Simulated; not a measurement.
# Sb2Mg2Ba, a composed functional: a self-consistent calculation at fixed positions

Program: an electronic-structure code (development build), plane waves with its own PAW datasets. The cell is a known structure type with other elements put in, then strained and with its atoms displaced. It was generated, and needn't be a real material.

## Input

Lengths are in Å, energies in eV and positions fractional. Keys for the starting density, mixing and convergence are left out.

```yaml
crystal:
  lattice:
    - [2.44276, 4.17473, 0.171731]
    - [-2.411154, 4.156482, 0.106062]
    - [0.111069, 0.271267, 8.203424]
  atoms:
    - { symbol: Sb, position: [0.325226, 0.328272, 0.269532] }
    - { symbol: Sb, position: [0.658071, 0.663403, 0.743903] }
    - { symbol: Mg, position: [0.331122, 0.341206, 0.629917] }
    - { symbol: Mg, position: [0.662602, 0.67013, 0.377716] }
    - { symbol: Ba, position: [0.01309, 0.004378, 0.997349] }
kpoints:
  mp_grid: { grid: [4, 4, 3], shift: [0.5, 0.5, 0.5] }
magnetization:
  spin_polarized: false
scf:
  occupations: { method: fermi_dirac, width: 0.017 }
  lower_state_search: "off"
hamiltonian:
  pseudopotentials: { kind: paw }
  xc: { exchange: r2scan, correlation: pbesol }
basis:
  ecutwfc: 500
```

## Result

- Free energy: -22853.3255 eV per cell, -4570.6651 eV per atom (its zero depends on the PAW datasets)
- Energy extrapolated to zero smearing: -22853.3255 eV per cell
- Valence electrons: 60
- k-points at the start of the run: 24
- Spin: not polarised

Electrons near each atom are the smooth valence density's integral over a sphere (radii in Å: Sb 1.40, Mg 1.40, Ba 1.40). The spheres may overlap, only waves up to 11 Å⁻¹ are summed, and the values aren't ionic charges.

| Atom | Electrons |
|---|---|
| Sb 1 | 13.25 |
| Sb 2 | 13.26 |
| Mg 3 | 8.78 |
| Mg 4 | 8.78 |
| Ba 5 | 7.35 |

Long-wave Fourier components of the smooth valence density, as its integral over the cell times exp(-iG·r), in electrons:

| h k l | d, Å | Re | Im |
|---|---|---|---|
| 0 0 1 | 8.188 | -6.98 | 0.54 |
| 1 0 0 | 4.203 | -14.0 | -1.21 |
| 0 1 0 | 4.180 | -14.0 | -0.16 |
| 1 1 0 | 4.159 | -13.7 | -1.37 |
| 0 0 2 | 4.094 | -16.9 | 2.06 |
| 1 0 1 | 3.828 | 2.24 | -0.56 |
| 1 1 1 | 3.811 | 19.8 | 0.42 |
| 0 1 1 | 3.739 | 2.19 | -0.66 |
| 0 1 -1 | 3.708 | 19.8 | 1.15 |
| 1 0 -1 | 3.656 | 19.3 | 1.16 |
| 1 1 -1 | 3.612 | 2.33 | -2.49 |
| 1 0 2 | 3.019 | 2.70 | -0.19 |
| 1 1 2 | 3.019 | 22.4 | -1.09 |
| 0 1 2 | 2.940 | 2.38 | 0.37 |

This state isn't known to be the ground state.
